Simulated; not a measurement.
# Zn2Cr4O8F, a composed functional: a self-consistent calculation at fixed positions

Program: an electronic-structure code (development build), plane waves with its own PAW datasets. The cell is a crystal's, with a point defect. It was generated, and needn't be a real material.

## Input

Lengths are in Å, energies in eV and positions fractional. Keys for the starting density, mixing and convergence are left out.

```yaml
crystal:
  lattice:
    - [-0.062913, 4.229771, 4.086751]
    - [4.153107, 0.057794, 3.966043]
    - [4.198148, 4.154105, 0.012753]
  atoms:
    - { symbol: Zn, position: [0.134588, 0.141229, 0.122573] }
    - { symbol: Zn, position: [0.90609, 0.867037, 0.856902] }
    - { symbol: Cr, position: [0.443849, 0.518035, 0.501042] }
    - { symbol: Cr, position: [0.972407, 0.530089, 0.459172] }
    - { symbol: Cr, position: [0.493422, 0.526262, 0.963675] }
    - { symbol: Cr, position: [0.516027, 0.960718, 0.49605] }
    - { symbol: O, position: [0.295139, 0.242185, 0.254718] }
    - { symbol: O, position: [0.288163, 0.731969, 0.698205] }
    - { symbol: O, position: [0.294313, 0.250439, 0.701924] }
    - { symbol: O, position: [0.71684, 0.309242, 0.740987] }
    - { symbol: O, position: [0.695457, 0.293214, 0.265384] }
    - { symbol: O, position: [0.731457, 0.733254, 0.740288] }
    - { symbol: O, position: [0.282451, 0.73521, 0.216085] }
    - { symbol: O, position: [0.71671, 0.770015, 0.264754] }
    - { symbol: F, position: [0.803255, 0.509965, 0.097253] }
kpoints:
  mp_grid: { grid: [4, 4, 4], shift: [0.0, 0.0, 0.0] }
magnetization:
  spin_polarized: false
scf:
  occupations: { method: fermi_dirac, width: 0.0401 }
  lower_state_search: "off"
hamiltonian:
  pseudopotentials: { kind: paw }
  xc: { exchange: { rpw86: 0.38, rpbe: 0.62 }, correlation: pbe }
basis:
  ecutwfc: 420
```

## Result

- Free energy: -25590.6816 eV per cell, -1706.0454 eV per atom (its zero depends on the PAW datasets)
- Energy extrapolated to zero smearing: -25590.6310 eV per cell
- Valence electrons: 135
- k-points at the start of the run: 36
- Spin: not polarised

Electrons near each atom are the smooth valence density's integral over a sphere (radii in Å: Zn 1.40, Cr 1.40, O 0.95, F 0.96). The spheres may overlap, only waves up to 11 Å⁻¹ are summed, and the values aren't ionic charges.

| Atom | Electrons |
|---|---|
| Zn 1 | 11.90 |
| Zn 2 | 11.95 |
| Cr 3 | 15.40 |
| Cr 4 | 13.98 |
| Cr 5 | 14.88 |
| Cr 6 | 14.91 |
| O 7 | 5.79 |
| O 8 | 5.93 |
| O 9 | 5.80 |
| O 10 | 5.77 |
| O 11 | 6.04 |
| O 12 | 5.84 |
| O 13 | 5.79 |
| O 14 | 5.87 |
| F 15 | 7.11 |

Long-wave Fourier components of the smooth valence density, as its integral over the cell times exp(-iG·r), in electrons:

| h k l | d, Å | Re | Im |
|---|---|---|---|
| 1 0 0 | 4.867 | -15.6 | 2.63 |
| 1 1 1 | 4.769 | 5.73 | 1.34 |
| 0 0 1 | 4.748 | -8.49 | -3.47 |
| 0 1 0 | 4.678 | -20.2 | 8.78 |
| 0 1 1 | 4.206 | -6.58 | -1.59 |
| 1 0 1 | 4.161 | 6.04 | 0.47 |
| 1 1 0 | 4.017 | -2.63 | -6.21 |
| 1 -1 0 | 2.963 | 16.4 | -4.05 |
| 1 1 2 | 2.953 | -20.9 | -2.09 |
| 1 0 -1 | 2.944 | 15.9 | 6.09 |
| 2 1 1 | 2.938 | -18.4 | 6.19 |
| 1 2 1 | 2.868 | -12.8 | 9.18 |
| 0 1 -1 | 2.844 | 12.2 | -4.84 |
| 1 -1 -1 | 2.552 | 25.3 | -11.8 |

This state isn't known to be the ground state.
